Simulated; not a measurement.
# Cl4Be2, r2SCAN: a self-consistent calculation at fixed positions

Program: an electronic-structure code (development build), plane waves with its own PAW datasets. The cell is strained, with displaced atoms. It was generated, and needn't be a real material.

## Input

Lengths are in Å, energies in eV and positions fractional. Keys for the starting density, mixing and convergence are left out.

```yaml
crystal:
  lattice:
    - [0.064881, 0.010781, 5.106496]
    - [5.270695, -0.014913, 0.065601]
    - [2.589071, 4.735626, -2.510334]
  atoms:
    - { symbol: Cl, position: [0.125022, 0.103275, 0.238105] }
    - { symbol: Cl, position: [0.885619, 0.898118, 0.783734] }
    - { symbol: Cl, position: [0.405583, 0.340299, 0.762841] }
    - { symbol: Cl, position: [0.612467, 0.715287, 0.199595] }
    - { symbol: Be, position: [0.251698, 0.010591, 0.016052] }
    - { symbol: Be, position: [0.748592, 0.008788, 0.987824] }
kpoints:
  mp_grid: { grid: [4, 4, 4], shift: [0.5, 0.5, 0.5] }
magnetization:
  spin_polarized: false
scf:
  occupations: { method: gaussian, width: 0.0475 }
  lower_state_search: "off"
hamiltonian:
  pseudopotentials: { kind: paw }
  xc: r2scan
basis:
  ecutwfc: 500
```

## Result

- Free energy: -4530.1836 eV per cell, -755.0306 eV per atom (its zero depends on the PAW datasets)
- Energy extrapolated to zero smearing: -4530.1836 eV per cell
- Valence electrons: 32
- k-points at the start of the run: 32
- Spin: not polarised

Electrons near each atom are the smooth valence density's integral over a sphere (radii in Å: Cl 1.28, Be 1.31). The spheres may overlap, only waves up to 11 Å⁻¹ are summed, and the values aren't ionic charges.

| Atom | Electrons |
|---|---|
| Cl 1 | 6.35 |
| Cl 2 | 6.36 |
| Cl 3 | 6.33 |
| Cl 4 | 6.42 |
| Be 5 | 2.70 |
| Be 6 | 3.10 |

Long-wave Fourier components of the smooth valence density, as the integral over the cell of the density times exp(-iG·r), in electrons:

| h k l | d, Å | Re | Im |
|---|---|---|---|
| 0 0 1 | 4.748 | 5.84 | 0.15 |
| 0 1 0 | 4.619 | 6.54 | 0.51 |
| 0 1 1 | 4.596 | 5.75 | -0.29 |
| 1 0 0 | 4.505 | -0.73 | 0.23 |
| 1 0 -1 | 4.489 | 0.59 | 1.68 |
| 1 1 0 | 3.714 | -0.69 | 0.52 |
| 1 -1 -1 | 3.621 | -0.52 | 0.12 |
| 1 1 -1 | 2.927 | 12.5 | -1.87 |
| 1 1 1 | 2.924 | -13.2 | 1.51 |
| 1 -1 0 | 2.889 | 12.2 | 0.52 |
| 1 -1 -2 | 2.870 | -12.3 | 0.17 |
| 0 1 -1 | 2.721 | -0.71 | 2.00 |
| 0 1 2 | 2.707 | -0.71 | 0.99 |
| 1 0 1 | 2.696 | -0.92 | 0.52 |

This state isn't known to be the ground state.
